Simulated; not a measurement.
# Zn2AuCu, PBE with spin-orbit coupling: a self-consistent calculation at fixed positions

Program: an electronic-structure code (development build), plane waves with its own PAW datasets. The cell matches entry 1510117 of the Crystallography Open Database, at 1.045 times its volume per atom.

## Input

Lengths are in Å, energies in eV and positions fractional. Keys for the starting density, mixing and convergence are left out.

```yaml
crystal:
  lattice:
    - [0.0, 3.100125, 3.100125]
    - [3.100125, 0.0, 3.100125]
    - [3.100125, 3.100125, 0.0]
  atoms:
    - { symbol: Zn, position: [0.25, 0.25, 0.25] }
    - { symbol: Zn, position: [0.75, 0.75, 0.75] }
    - { symbol: Au, position: [0.0, 0.0, 0.0] }
    - { symbol: Cu, position: [0.5, 0.5, 0.5], spin: 1, spin_axis: [0.70711, 0.70711, 0.0] }
kpoints:
  mp_grid: { grid: [5, 5, 5], shift: [0.0, 0.0, 0.0] }
magnetization:
  noncollinear: true
  spin_orbit: true
scf:
  occupations: { method: fermi_dirac }
hamiltonian:
  pseudopotentials: { kind: paw_fr }
  xc: pbe
basis:
  ecutwfc: 420
```

## Result

- Free energy: -26451.1772 eV per cell, -6612.7943 eV per atom (its zero depends on the PAW datasets)
- Energy extrapolated to zero smearing: -26451.1584 eV per cell
- Valence electrons: 62
- k-points at the start of the run: 27
- Spin: spinor wavefunctions, with every site's spin moment under 0.01 μB

Electrons near each atom are the smooth valence density's integral over a sphere (radii in Å: Zn 1.40, Au 1.40, Cu 1.40). The spheres may overlap, only waves up to 11 Å⁻¹ are summed, and the values aren't ionic charges.

| Atom | Electrons |
|---|---|
| Zn 1 | 11.32 |
| Zn 2 | 11.32 |
| Au 3 | 17.89 |
| Cu 4 | 18.37 |

Long-wave Fourier components of the smooth valence density, as its integral over the cell times exp(-iG·r), in electrons:

| h k l | d, Å | Re | Im |
|---|---|---|---|
| 0 1 0 | 3.580 | -2.24 | 0.00 |
| 1 0 0 | 3.580 | -2.24 | 0.00 |
| 1 1 1 | 3.580 | -2.24 | 0.00 |
| 0 0 1 | 3.580 | -2.24 | 0.00 |
| 0 1 1 | 3.100 | 9.66 | 0.00 |
| 1 0 1 | 3.100 | 9.66 | 0.00 |
| 1 1 0 | 3.100 | 9.66 | 0.00 |
| 0 1 -1 | 2.192 | 33.9 | 0.00 |
| 1 0 -1 | 2.192 | 33.9 | 0.00 |
| 1 1 2 | 2.192 | 33.9 | 0.00 |
| 1 2 1 | 2.192 | 33.9 | 0.00 |
| 1 -1 0 | 2.192 | 33.9 | 0.00 |
| 2 1 1 | 2.192 | 33.9 | 0.00 |
| 2 2 1 | 1.869 | -4.57 | 0.00 |

This state isn't known to be the ground state.
